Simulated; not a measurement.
# Pd4Lu4Pb2, PBE: a self-consistent calculation at fixed positions

Program: an electronic-structure code (development build), plane waves with its own PAW datasets. The cell is strained, with displaced atoms. It was generated, and needn't be a real material.

## Input

Lengths are in Å, energies in eV and positions fractional. Keys for the starting density, mixing and convergence are left out.

```yaml
crystal:
  lattice:
    - [7.852205, -0.070268, -0.057655]
    - [-0.070268, 7.485515, -0.125987]
    - [-0.02668, -0.0583, 3.638886]
  atoms:
    - { symbol: Pd, position: [0.383628, 0.835488, 0.025694] }
    - { symbol: Pd, position: [0.117465, 0.374279, 0.046121] }
    - { symbol: Pd, position: [0.602661, 0.128255, 0.994514] }
    - { symbol: Pd, position: [0.873185, 0.642931, 0.976609] }
    - { symbol: Lu, position: [0.16972, 0.646177, 0.486072] }
    - { symbol: Lu, position: [0.329288, 0.16553, 0.480839] }
    - { symbol: Lu, position: [0.836692, 0.33241, 0.487963] }
    - { symbol: Lu, position: [0.664734, 0.853373, 0.50809] }
    - { symbol: Pb, position: [0.996116, 0.012188, 0.973416] }
    - { symbol: Pb, position: [0.509903, 0.508424, 0.007884] }
kpoints:
  mp_grid: { grid: [3, 3, 5], shift: [0.5, 0.0, 0.5] }
magnetization:
  spin_polarized: false
scf:
  occupations: { method: fermi_dirac }
  lower_state_search: "off"
hamiltonian:
  pseudopotentials: { kind: paw }
  xc: pbe
basis:
  ecutwfc: 420
```

## Result

- Free energy: -110641.3572 eV per cell, -11064.1357 eV per atom (its zero depends on the PAW datasets)
- Energy extrapolated to zero smearing: -110641.2915 eV per cell
- Valence electrons: 200
- k-points at the start of the run: 23
- Spin: not polarised

Electrons near each atom are the smooth valence density's integral over a sphere (radii in Å: Pd 1.40, Lu 1.40, Pb 1.40). The spheres may overlap, only waves up to 11 Å⁻¹ are summed, and the values aren't ionic charges.

| Atom | Electrons |
|---|---|
| Pd 1 | 17.46 |
| Pd 2 | 17.51 |
| Pd 3 | 17.46 |
| Pd 4 | 17.38 |
| Lu 5 | 22.97 |
| Lu 6 | 22.87 |
| Lu 7 | 22.89 |
| Lu 8 | 22.94 |
| Pb 9 | 12.13 |
| Pb 10 | 12.15 |

Long-wave Fourier components of the smooth valence density, as its integral over the cell times exp(-iG·r), in electrons:

| h k l | d, Å | Re | Im |
|---|---|---|---|
| 1 0 0 | 7.851 | -1.43 | -0.21 |
| 0 1 0 | 7.482 | -1.87 | -0.02 |
| 1 -1 0 | 5.467 | -30.6 | 8.64 |
| 1 1 0 | 5.366 | -31.6 | 1.76 |
| 2 0 0 | 3.925 | -14.3 | -0.16 |
| 0 2 0 | 3.741 | -21.3 | -3.93 |
| 0 0 1 | 3.637 | -5.31 | -6.93 |
| 2 -1 0 | 3.503 | -11.6 | 1.38 |
| 2 1 0 | 3.450 | 16.3 | -1.60 |
| 1 -2 0 | 3.402 | 28.0 | 1.95 |
| 1 2 0 | 3.353 | -23.0 | 2.76 |
| 1 0 -1 | 3.319 | 6.31 | 0.69 |
| 0 1 -1 | 3.314 | 2.95 | 1.51 |
| 1 0 1 | 3.281 | -10.3 | 2.00 |

This state isn't known to be the ground state.
